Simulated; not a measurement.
# Ir4Si4, PBE: a self-consistent calculation at fixed positions

Program: an electronic-structure code (development build), plane waves with its own PAW datasets. The cell is a known structure type with other elements put in, at an estimated volume. It was generated, and needn't be a real material.

## Input

Lengths are in Å, energies in eV and positions fractional. Keys for the starting density, mixing and convergence are left out.

```yaml
crystal:
  lattice:
    - [6.169063, 0.0, 0.0]
    - [0.0, 5.511003, 0.0]
    - [0.0, 0.0, 3.427803]
  atoms:
    - { symbol: Ir, position: [0.192, 0.01, 0.25] }
    - { symbol: Ir, position: [0.808, 0.99, 0.75] }
    - { symbol: Ir, position: [0.692, 0.49, 0.75] }
    - { symbol: Ir, position: [0.308, 0.51, 0.25] }
    - { symbol: Si, position: [0.59, 0.185, 0.25] }
    - { symbol: Si, position: [0.41, 0.815, 0.75] }
    - { symbol: Si, position: [0.09, 0.315, 0.75] }
    - { symbol: Si, position: [0.91, 0.685, 0.25] }
kpoints:
  mp_grid: { grid: [3, 3, 5], shift: [0.0, 0.5, 0.0] }
magnetization:
  spin_polarized: false
scf:
  occupations: { method: fermi_dirac }
  lower_state_search: "off"
hamiltonian:
  pseudopotentials: { kind: paw }
  xc: pbe
basis:
  ecutwfc: 420
```

## Result

- Free energy: -50289.3520 eV per cell, -6286.1690 eV per atom (its zero depends on the PAW datasets)
- Energy extrapolated to zero smearing: -50289.2529 eV per cell
- Valence electrons: 84
- k-points at the start of the run: 12
- Spin: not polarised

Electrons near each atom are the smooth valence density's integral over a sphere (radii in Å: Ir 1.40, Si 1.40). The spheres may overlap, only waves up to 11 Å⁻¹ are summed, and the values aren't ionic charges.

| Atom | Electrons |
|---|---|
| Ir 1 | 16.28 |
| Ir 2 | 16.28 |
| Ir 3 | 16.28 |
| Ir 4 | 16.28 |
| Si 5 | 3.86 |
| Si 6 | 3.86 |
| Si 7 | 3.86 |
| Si 8 | 3.86 |

Long-wave Fourier components of the smooth valence density, as its integral over the cell times exp(-iG·r), in electrons:

| h k l | d, Å | Re | Im |
|---|---|---|---|
| 1 1 0 | 4.110 | 15.3 | 0.00 |
| 1 -1 0 | 4.110 | 15.3 | 0.00 |
| 2 0 0 | 3.084 | -28.7 | 0.00 |
| 1 0 1 | 2.996 | -34.9 | 0.00 |
| 1 0 -1 | 2.996 | 34.9 | 0.00 |
| 0 2 0 | 2.756 | 34.0 | 0.00 |
| 2 1 0 | 2.692 | -3.82 | 0.00 |
| 2 -1 0 | 2.692 | 3.82 | 0.00 |
| 1 1 1 | 2.632 | 1.24 | 0.00 |
| 1 1 -1 | 2.632 | -1.24 | 0.00 |
| 1 -1 1 | 2.632 | -1.24 | 0.00 |
| 1 -1 -1 | 2.632 | 1.24 | 0.00 |
| 1 2 0 | 2.516 | -2.97 | 0.00 |
| 1 -2 0 | 2.516 | 2.97 | 0.00 |

This state isn't known to be the ground state.
